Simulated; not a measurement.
# Rb3Cl6Sc, PBE: a self-consistent calculation at fixed positions

Program: an electronic-structure code (development build), plane waves with its own PAW datasets. The cell is a known structure type with other elements put in, then strained and with its atoms displaced. It was generated, and needn't be a real material.

## Input

Lengths are in Å, energies in eV and positions fractional. Keys for the starting density, mixing and convergence are left out.

```yaml
crystal:
  lattice:
    - [-0.000593, 5.60902, 5.610383]
    - [5.607709, -0.000235, 5.610025]
    - [5.607759, 5.608713, -0.000285]
  atoms:
    - { symbol: Rb, position: [0.261676, 0.23606, 0.237536] }
    - { symbol: Rb, position: [0.755628, 0.780999, 0.742079] }
    - { symbol: Rb, position: [0.509874, 0.520003, 0.492495] }
    - { symbol: Cl, position: [0.244394, 0.77104, 0.745966] }
    - { symbol: Cl, position: [0.763647, 0.23574, 0.773141] }
    - { symbol: Cl, position: [0.721118, 0.26481, 0.250503] }
    - { symbol: Cl, position: [0.236284, 0.775749, 0.240263] }
    - { symbol: Cl, position: [0.735476, 0.762396, 0.269347] }
    - { symbol: Cl, position: [0.241077, 0.230503, 0.758998] }
    - { symbol: Sc, position: [0.984394, 0.999373, 0.008392] }
kpoints:
  mp_grid: { grid: [3, 3, 3], shift: [0.0, 0.0, 0.0] }
magnetization:
  spin_polarized: false
scf:
  occupations: { method: fermi_dirac }
  lower_state_search: "off"
hamiltonian:
  pseudopotentials: { kind: paw }
  xc: pbe
basis:
  ecutwfc: 420
```

## Result

- Free energy: -18433.5568 eV per cell, -1843.3557 eV per atom (its zero depends on the PAW datasets)
- Energy extrapolated to zero smearing: -18433.5568 eV per cell
- Valence electrons: 80
- k-points at the start of the run: 14
- Spin: not polarised

Electrons near each atom are the smooth valence density's integral over a sphere (radii in Å: Rb 1.40, Cl 1.28, Sc 1.40). The spheres may overlap, only waves up to 11 Å⁻¹ are summed, and the values aren't ionic charges.

| Atom | Electrons |
|---|---|
| Rb 1 | 7.41 |
| Rb 2 | 7.41 |
| Rb 3 | 7.60 |
| Cl 4 | 6.20 |
| Cl 5 | 6.21 |
| Cl 6 | 6.20 |
| Cl 7 | 6.19 |
| Cl 8 | 6.23 |
| Cl 9 | 6.18 |
| Sc 10 | 9.14 |

Long-wave Fourier components of the smooth valence density, as its integral over the cell times exp(-iG·r), in electrons:

| h k l | d, Å | Re | Im |
|---|---|---|---|
| 1 0 0 | 6.477 | 1.51 | 1.20 |
| 0 0 1 | 6.477 | 2.77 | -0.83 |
| 0 1 0 | 6.477 | 7.01 | 0.76 |
| 1 1 1 | 6.476 | 3.16 | 1.43 |
| 1 1 0 | 5.610 | 13.9 | -0.54 |
| 1 0 1 | 5.609 | 14.0 | 1.89 |
| 0 1 1 | 5.608 | 13.8 | -1.61 |
| 2 1 1 | 3.967 | 14.1 | -0.04 |
| 0 1 -1 | 3.967 | 14.4 | -4.16 |
| 1 0 -1 | 3.966 | 14.3 | -2.90 |
| 1 2 1 | 3.966 | 13.9 | -2.46 |
| 1 -1 0 | 3.966 | 14.6 | -0.93 |
| 1 1 2 | 3.966 | 14.3 | -0.13 |
| 2 1 0 | 3.383 | -0.58 | 2.42 |

This state isn't known to be the ground state.
